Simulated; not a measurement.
# Er2O8Co2, r2SCAN: a self-consistent calculation at fixed positions

Program: an electronic-structure code (development build), plane waves with its own PAW datasets. The cell is a known structure type with other elements put in, at an estimated volume. It was generated, and needn't be a real material.

## Input

Lengths are in Å, energies in eV and positions fractional. Keys for the starting density, mixing and convergence are left out.

```yaml
crystal:
  lattice:
    - [-3.520558, 3.520558, 3.090406]
    - [3.520558, -3.520558, 3.090406]
    - [3.520558, 3.520558, -3.090406]
  atoms:
    - { symbol: Er, position: [0.875, 0.125, 0.75] }
    - { symbol: Er, position: [0.125, 0.875, 0.25] }
    - { symbol: O, position: [0.633, 0.197, 0.436] }
    - { symbol: O, position: [0.197, 0.261, 0.564] }
    - { symbol: O, position: [0.261, 0.197, 0.064] }
    - { symbol: O, position: [0.197, 0.633, 0.936] }
    - { symbol: O, position: [0.367, 0.803, 0.564] }
    - { symbol: O, position: [0.803, 0.367, 0.064] }
    - { symbol: O, position: [0.739, 0.803, 0.936] }
    - { symbol: O, position: [0.803, 0.739, 0.436] }
    - { symbol: Co, position: [0.625, 0.375, 0.25] }
    - { symbol: Co, position: [0.375, 0.625, 0.75] }
kpoints:
  mp_grid: { grid: [4, 4, 4], shift: [0.5, 0.5, 0.5] }
magnetization:
  spin_polarized: false
scf:
  occupations: { method: fermi_dirac }
  lower_state_search: standard
hamiltonian:
  pseudopotentials: { kind: paw }
  xc: r2scan
basis:
  ecutwfc: 500
```

## Result

- Free energy: -39005.8808 eV per cell, -3250.4901 eV per atom (its zero depends on the PAW datasets)
- Energy extrapolated to zero smearing: -39005.4759 eV per cell
- Valence electrons: 126
- k-points at the start of the run: 32 (the crystal's symmetry wasn't imposed)
- Spin: not polarised

Electrons near each atom are the smooth valence density's integral over a sphere (radii in Å: Er 1.40, O 0.95, Co 1.39). The spheres may overlap, only waves up to 11 Å⁻¹ are summed, and the values aren't ionic charges.

| Atom | Electrons |
|---|---|
| Er 1 | 20.01 |
| Er 2 | 20.01 |
| O 3 | 5.69 |
| O 4 | 5.69 |
| O 5 | 5.69 |
| O 6 | 5.69 |
| O 7 | 5.69 |
| O 8 | 5.69 |
| O 9 | 5.69 |
| O 10 | 5.69 |
| Co 11 | 18.84 |
| Co 12 | 18.84 |

Long-wave Fourier components of the smooth valence density, as its integral over the cell times exp(-iG·r), in electrons:

| h k l | d, Å | Re | Im |
|---|---|---|---|
| 0 1 -1 | 4.645 | -3.78 | 0.01 |
| 1 0 0 | 4.645 | 3.78 | -0.01 |
| 0 1 0 | 4.645 | 3.78 | -0.01 |
| 1 0 -1 | 4.645 | 3.78 | -0.01 |
| 1 -1 1 | 3.521 | -63.8 | 0.00 |
| 1 -1 -1 | 3.521 | 63.8 | 0.00 |
| 0 1 1 | 2.806 | -7.42 | -0.01 |
| 0 1 -2 | 2.806 | 7.42 | 0.01 |
| 1 0 1 | 2.806 | 7.42 | 0.01 |
| 1 0 -2 | 2.806 | 7.42 | 0.01 |
| 2 -1 0 | 2.806 | 7.42 | 0.01 |
| 1 -2 0 | 2.806 | 7.42 | -0.01 |
| 1 -2 1 | 2.806 | 7.42 | -0.01 |
| 2 -1 -1 | 2.806 | -7.42 | -0.01 |

This state isn't known to be the ground state.
